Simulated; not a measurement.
# SbP2, r2SCAN: a self-consistent calculation at fixed positions

Program: an electronic-structure code (development build), plane waves with its own PAW datasets. The cell is a known structure type with other elements put in, at an estimated volume. It was generated, and needn't be a real material.

## Input

Lengths are in Å, energies in eV and positions fractional. Keys for the starting density, mixing and convergence are left out.

```yaml
crystal:
  lattice:
    - [0.0, 3.085123, 3.085123]
    - [3.085123, 0.0, 3.085123]
    - [3.085123, 3.085123, 0.0]
  atoms:
    - { symbol: Sb, position: [0.0, 0.0, 0.0] }
    - { symbol: P, position: [0.25, 0.25, 0.25] }
    - { symbol: P, position: [0.75, 0.75, 0.75] }
kpoints:
  mp_grid: { grid: [5, 5, 5], shift: [0.0, 0.0, 0.0] }
magnetization:
  spin_polarized: false
scf:
  occupations: { method: cold, width: 0.0396 }
  lower_state_search: "off"
hamiltonian:
  pseudopotentials: { kind: paw }
  xc: r2scan
basis:
  ecutwfc: 500
```

## Result

- Free energy: -8014.5676 eV per cell, -2671.5225 eV per atom (its zero depends on the PAW datasets)
- Energy extrapolated to zero smearing: -8014.5669 eV per cell
- Valence electrons: 25
- k-points at the start of the run: 10
- Spin: not polarised

Electrons near each atom are the smooth valence density's integral over a sphere (radii in Å: Sb 1.40, P 1.39). The spheres may overlap, only waves up to 11 Å⁻¹ are summed, and the values aren't ionic charges.

| Atom | Electrons |
|---|---|
| Sb 1 | 13.23 |
| P 2 | 4.42 |
| P 3 | 4.42 |

Long-wave Fourier components of the smooth valence density, as its integral over the cell times exp(-iG·r), in electrons:

| h k l | d, Å | Re | Im |
|---|---|---|---|
| 0 0 1 | 3.562 | 10.0 | 0.00 |
| 0 1 0 | 3.562 | 10.0 | 0.00 |
| 1 0 0 | 3.562 | 10.0 | 0.00 |
| 1 1 1 | 3.562 | 10.0 | 0.00 |
| 0 1 1 | 3.085 | 5.34 | 0.00 |
| 1 0 1 | 3.085 | 5.34 | 0.00 |
| 1 1 0 | 3.085 | 5.34 | 0.00 |
| 0 1 -1 | 2.182 | 7.61 | 0.00 |
| 1 0 -1 | 2.182 | 7.61 | 0.00 |
| 1 1 2 | 2.182 | 7.61 | 0.00 |
| 1 2 1 | 2.182 | 7.61 | 0.00 |
| 1 -1 0 | 2.182 | 7.61 | 0.00 |
| 2 1 1 | 2.182 | 7.61 | 0.00 |
| 0 1 2 | 1.860 | 5.29 | 0.00 |

This state isn't known to be the ground state.
